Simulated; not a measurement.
# Nb3Si5Pt4, PBE: a self-consistent calculation at fixed positions

Program: an electronic-structure code (development build), plane waves with its own PAW datasets. The cell is a crystal's, with a point defect. It was generated, and needn't be a real material.

## Input

Lengths are in Å, energies in eV and positions fractional. Keys for the starting density, mixing and convergence are left out.

```yaml
crystal:
  lattice:
    - [6.311421, 0.011604, -0.045139]
    - [0.006909, 3.720113, -0.017602]
    - [-0.051792, -0.033922, 7.175471]
  atoms:
    - { symbol: Nb, position: [0.021298, 0.266604, 0.185526] }
    - { symbol: Si, position: [0.493984, 0.754757, 0.664434] }
    - { symbol: Nb, position: [0.539192, 0.199626, 0.347482] }
    - { symbol: Nb, position: [0.971268, 0.75282, 0.832222] }
    - { symbol: Pt, position: [0.149014, 0.267701, 0.567611] }
    - { symbol: Pt, position: [0.354536, 0.777198, 0.040321] }
    - { symbol: Pt, position: [0.637126, 0.216595, 0.927392] }
    - { symbol: Pt, position: [0.865422, 0.747463, 0.432656] }
    - { symbol: Si, position: [0.785533, 0.282921, 0.638563] }
    - { symbol: Si, position: [0.7299, 0.719107, 0.112857] }
    - { symbol: Si, position: [0.27707, 0.144123, 0.868214] }
    - { symbol: Si, position: [0.245076, 0.667729, 0.377002] }
kpoints:
  mp_grid: { grid: [3, 5, 3], shift: [0.5, 0.0, 0.0] }
magnetization:
  spin_polarized: false
scf:
  occupations: { method: methfessel_paxton, width: 0.1548 }
  lower_state_search: "off"
hamiltonian:
  pseudopotentials: { kind: paw }
  xc: pbe
basis:
  ecutwfc: 420
```

## Result

- Free energy: -66929.1645 eV per cell, -5577.4304 eV per atom (its zero depends on the PAW datasets)
- Energy extrapolated to zero smearing: -66929.1648 eV per cell
- Valence electrons: 131
- k-points at the start of the run: 23
- Spin: not polarised

Electrons near each atom are the smooth valence density's integral over a sphere (radii in Å: Nb 1.40, Si 1.40, Pt 1.40). The spheres may overlap, only waves up to 11 Å⁻¹ are summed, and the values aren't ionic charges.

| Atom | Electrons |
|---|---|
| Nb 1 | 11.52 |
| Si 2 | 3.43 |
| Nb 3 | 11.49 |
| Nb 4 | 11.65 |
| Pt 5 | 17.65 |
| Pt 6 | 17.75 |
| Pt 7 | 17.66 |
| Pt 8 | 17.55 |
| Si 9 | 4.45 |
| Si 10 | 4.35 |
| Si 11 | 5.43 |
| Si 12 | 4.46 |

Long-wave Fourier components of the smooth valence density, as its integral over the cell times exp(-iG·r), in electrons:

| h k l | d, Å | Re | Im |
|---|---|---|---|
| 0 0 1 | 7.175 | 2.88 | -3.55 |
| 1 0 0 | 6.311 | 7.92 | 1.58 |
| 1 0 -1 | 4.773 | -19.9 | -4.16 |
| 1 0 1 | 4.705 | -18.5 | 2.04 |
| 0 1 0 | 3.720 | 4.68 | -5.86 |
| 0 0 2 | 3.587 | 21.8 | 11.2 |
| 0 1 -1 | 3.315 | 4.22 | 5.21 |
| 0 1 1 | 3.290 | 5.90 | 5.57 |
| 1 1 0 | 3.210 | -7.51 | 7.66 |
| 1 -1 0 | 3.200 | -6.07 | -5.37 |
| 2 0 0 | 3.155 | 6.94 | -1.86 |
| 1 0 -2 | 3.138 | 16.0 | 3.19 |
| 1 0 2 | 3.100 | -29.4 | -10.1 |
| 1 1 -1 | 2.947 | 30.2 | -6.48 |

This state isn't known to be the ground state.
